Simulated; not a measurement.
# Ag6K2Te4, a composed functional: a self-consistent calculation at fixed positions

Program: an electronic-structure code (development build), plane waves with its own PAW datasets. The cell is a known structure type with other elements put in, then strained and with its atoms displaced. It was generated, and needn't be a real material.

## Input

Lengths are in Å, energies in eV and positions fractional. Keys for the starting density, mixing and convergence are left out.

```yaml
crystal:
  lattice:
    - [-0.023016, 4.385846, -0.050659]
    - [8.63265, -2.236524, 0.157548]
    - [3.795736, 0.071483, -8.079823]
  atoms:
    - { symbol: Ag, position: [0.718259, 0.404885, 0.547711] }
    - { symbol: Ag, position: [0.232283, 0.634306, 0.449304] }
    - { symbol: K, position: [0.084619, 0.250315, 0.99328] }
    - { symbol: K, position: [0.858787, 0.705829, 0.049142] }
    - { symbol: Ag, position: [0.636399, 0.203969, 0.385597] }
    - { symbol: Ag, position: [0.459099, 0.815879, 0.645434] }
    - { symbol: Te, position: [0.553225, 0.074904, 0.795331] }
    - { symbol: Te, position: [0.452273, 0.973951, 0.206605] }
    - { symbol: Te, position: [0.21894, 0.431891, 0.253602] }
    - { symbol: Te, position: [0.829314, 0.639057, 0.688515] }
    - { symbol: Ag, position: [0.989781, 0.114576, 0.580594] }
    - { symbol: Ag, position: [0.999739, 0.86284, 0.397826] }
kpoints:
  mp_grid: { grid: [4, 3, 3], shift: [0.0, 0.5, 0.5] }
magnetization:
  spin_polarized: false
scf:
  occupations: { method: gaussian, width: 0.0831 }
  lower_state_search: "off"
hamiltonian:
  pseudopotentials: { kind: paw }
  xc:
    exchange: { pbe: { weight: 1.0, kappa: 0.89, mu: 0.1237 } }
    correlation: pbesol
basis:
  ecutwfc: 420
```

## Result

- Free energy: -75780.5274 eV per cell, -6315.0439 eV per atom (its zero depends on the PAW datasets)
- Energy extrapolated to zero smearing: -75780.5274 eV per cell
- Valence electrons: 196
- k-points at the start of the run: 19
- Spin: not polarised

Electrons near each atom are the smooth valence density's integral over a sphere (radii in Å: Ag 1.40, K 1.40, Te 1.40). The spheres may overlap, only waves up to 11 Å⁻¹ are summed, and the values aren't ionic charges.

| Atom | Electrons |
|---|---|
| Ag 1 | 18.14 |
| Ag 2 | 18.28 |
| K 3 | 7.87 |
| K 4 | 7.86 |
| Ag 5 | 18.19 |
| Ag 6 | 18.19 |
| Te 7 | 14.17 |
| Te 8 | 14.35 |
| Te 9 | 14.16 |
| Te 10 | 14.35 |
| Ag 11 | 18.21 |
| Ag 12 | 18.51 |

Long-wave Fourier components of the smooth valence density, as its integral over the cell times exp(-iG·r), in electrons:

| h k l | d, Å | Re | Im |
|---|---|---|---|
| 0 0 1 | 8.136 | -70.2 | -3.27 |
| 0 1 0 | 7.858 | 13.3 | 4.82 |
| 0 1 1 | 7.366 | -2.89 | -1.51 |
| 0 1 -1 | 4.758 | 12.0 | -10.3 |
| 0 1 2 | 4.433 | -3.42 | -0.73 |
| 0 2 1 | 4.298 | 31.6 | -7.12 |
| 1 -1 0 | 4.244 | -30.8 | -2.78 |
| 1 0 0 | 4.203 | -0.68 | 9.31 |
| 0 0 2 | 4.068 | 6.05 | -8.06 |
| 1 0 1 | 3.952 | -31.6 | -14.8 |
| 0 2 0 | 3.929 | -7.17 | -9.66 |
| 1 -1 -1 | 3.909 | 13.4 | 2.30 |
| 0 2 2 | 3.683 | -20.7 | -14.3 |
| 1 -1 1 | 3.632 | 14.7 | 8.66 |

This state isn't known to be the ground state.
